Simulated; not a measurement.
# CeO6Ni3H3, r2SCAN: a self-consistent calculation at fixed positions

Program: an electronic-structure code (development build), plane waves with its own PAW datasets. The cell is a known structure type with other elements put in, at an estimated volume. It was generated, and needn't be a real material.

## Input

Lengths are in Å, energies in eV and positions fractional. Keys for the starting density, mixing and convergence are left out.

```yaml
crystal:
  lattice:
    - [0.0, 1.0e-05, 4.242761]
    - [-5.511831, 3.182261, 1.414254]
    - [0.0, -6.364512, 1.414254]
  atoms:
    - { symbol: Ce, position: [0.1538, 0.0, 0.0], spin: 1.0 }
    - { symbol: O, position: [0.7415, 0.7456, 0.0] }
    - { symbol: O, position: [0.7415, 0.0, 0.7456] }
    - { symbol: O, position: [0.4871, 0.2544, 0.2544] }
    - { symbol: O, position: [0.0354, 0.4053, 0.0] }
    - { symbol: O, position: [0.0354, 0.0, 0.4053] }
    - { symbol: O, position: [0.4407, 0.5947, 0.5947] }
    - { symbol: Ni, position: [0.7688, 0.5406, 0.0], spin: 2.0 }
    - { symbol: Ni, position: [0.7688, 0.0, 0.5406], spin: 2.0 }
    - { symbol: Ni, position: [0.3094, 0.4594, 0.4594], spin: 2.0 }
    - { symbol: H, position: [0.556, 0.489, 0.0] }
    - { symbol: H, position: [0.556, 0.0, 0.489] }
    - { symbol: H, position: [0.045, 0.511, 0.511] }
kpoints:
  mp_grid: { grid: [5, 3, 3], shift: [0.5, 0.5, 0.5] }
magnetization:
  spin_polarized: true
scf:
  occupations: { method: fermi_dirac, width: 0.088 }
hamiltonian:
  pseudopotentials: { kind: paw }
  xc: r2scan
basis:
  ecutwfc: 500
```

## Result

- Free energy: -27539.6799 eV per cell, -2118.4369 eV per atom (its zero depends on the PAW datasets)
- Energy extrapolated to zero smearing: -27539.6609 eV per cell
- Valence electrons: 105
- k-points at the start of the run: 23 (the crystal's symmetry wasn't imposed)
- Spin: collinear
- Total spin moment of the cell: about 1.0 μB

Electrons near each atom are the smooth valence density's integral over a sphere (radii in Å: Ce 1.40, O 0.95, Ni 1.38, H 0.66). The spheres may overlap, only waves up to 11 Å⁻¹ are summed, and the values aren't ionic charges. The spin moments are the program's own, from other spheres that don't overlap.

| Atom | Electrons | Spin moment, μB |
|---|---|---|
| Ce 1 | 9.16 | 1.01 |
| O 2 | 6.56 | -0.01 |
| O 3 | 6.56 | -0.01 |
| O 4 | 6.56 | -0.01 |
| O 5 | 6.79 | -0.01 |
| O 6 | 6.79 | -0.01 |
| O 7 | 6.79 | -0.01 |
| Ni 8 | 23.38 | -0.01 |
| Ni 9 | 23.38 | -0.01 |
| Ni 10 | 23.38 | -0.01 |
| H 11 | 1.49 | 0.00 |
| H 12 | 1.49 | 0.00 |
| H 13 | 1.49 | 0.00 |

Long-wave Fourier components of the smooth valence density, as its integral over the cell times exp(-iG·r), in electrons:

| h k l | d, Å | Re | Im |
|---|---|---|---|
| 0 0 1 | 5.512 | -6.00 | 0.00 |
| 0 1 -1 | 5.512 | -6.00 | 0.00 |
| 0 1 0 | 5.512 | -6.00 | 0.00 |
| 1 1 0 | 3.877 | 0.42 | 16.4 |
| 1 0 0 | 3.877 | 0.42 | 16.4 |
| 1 0 1 | 3.877 | 0.42 | 16.4 |
| 0 1 -2 | 3.182 | -20.9 | 13.3 |
| 0 1 1 | 3.182 | -20.9 | 13.3 |
| 0 2 -1 | 3.182 | -20.9 | -13.3 |
| 1 1 -1 | 3.171 | -19.4 | -44.7 |
| 1 1 1 | 3.171 | -19.4 | -44.7 |
| 1 -1 1 | 3.171 | -19.4 | -44.7 |
| 0 0 2 | 2.756 | 44.2 | 0.00 |
| 0 2 -2 | 2.756 | 44.2 | -0.01 |

This state isn't known to be the ground state. An open f shell has many self-consistent states, and a run often ends in a higher one.
